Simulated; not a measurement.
# SCe, PBE: a self-consistent calculation at fixed positions

Program: an electronic-structure code (development build), plane waves with its own PAW datasets. The cell is a known structure type with other elements put in, then strained and with its atoms displaced. It was generated, and needn't be a real material.

## Input

Lengths are in Å, energies in eV and positions fractional. Keys for the starting density, mixing and convergence are left out.

```yaml
crystal:
  lattice:
    - [-0.001914, 2.916498, 2.916696]
    - [2.916701, -0.000933, 2.915715]
    - [2.917255, 2.916071, -0.001486]
  atoms:
    - { symbol: S, position: [0.504923, 0.487086, 0.504143] }
    - { symbol: Ce, position: [0.007939, 0.990894, 0.006995] }
kpoints:
  mp_grid: { grid: [5, 5, 5], shift: [0.0, 0.0, 0.0] }
magnetization:
  spin_polarized: false
scf:
  occupations: { method: fermi_dirac }
  lower_state_search: "off"
hamiltonian:
  pseudopotentials: { kind: paw }
  xc: pbe
basis:
  ecutwfc: 420
```

## Result

- Free energy: -7481.8000 eV per cell, -3740.9000 eV per atom (its zero depends on the PAW datasets)
- Energy extrapolated to zero smearing: -7481.6939 eV per cell
- Valence electrons: 18
- k-points at the start of the run: 63
- Spin: not polarised

Electrons near each atom are the smooth valence density's integral over a sphere (radii in Å: S 1.32, Ce 1.40). The spheres may overlap, only waves up to 11 Å⁻¹ are summed, and the values aren't ionic charges.

| Atom | Electrons |
|---|---|
| S 1 | 5.42 |
| Ce 2 | 9.33 |

Long-wave Fourier components of the smooth valence density, as its integral over the cell times exp(-iG·r), in electrons:

| h k l | d, Å | Re | Im |
|---|---|---|---|
| 1 0 0 | 3.370 | 2.30 | -0.18 |
| 0 0 1 | 3.369 | 2.30 | -0.16 |
| 0 1 0 | 3.368 | 2.30 | 0.05 |
| 1 1 1 | 3.367 | 2.30 | -0.28 |
| 0 1 1 | 2.918 | 6.87 | 0.20 |
| 1 1 0 | 2.917 | 6.86 | 0.16 |
| 1 0 1 | 2.917 | 6.84 | -0.55 |
| 1 0 -1 | 2.064 | 2.70 | -0.01 |
| 1 -1 0 | 2.063 | 2.68 | -0.29 |
| 0 1 -1 | 2.063 | 2.68 | 0.28 |
| 1 1 2 | 2.062 | 2.69 | -0.14 |
| 2 1 1 | 2.062 | 2.69 | -0.16 |
| 1 2 1 | 2.062 | 2.68 | 0.14 |
| 1 -1 -1 | 1.760 | 0.41 | -0.02 |

This state isn't known to be the ground state.
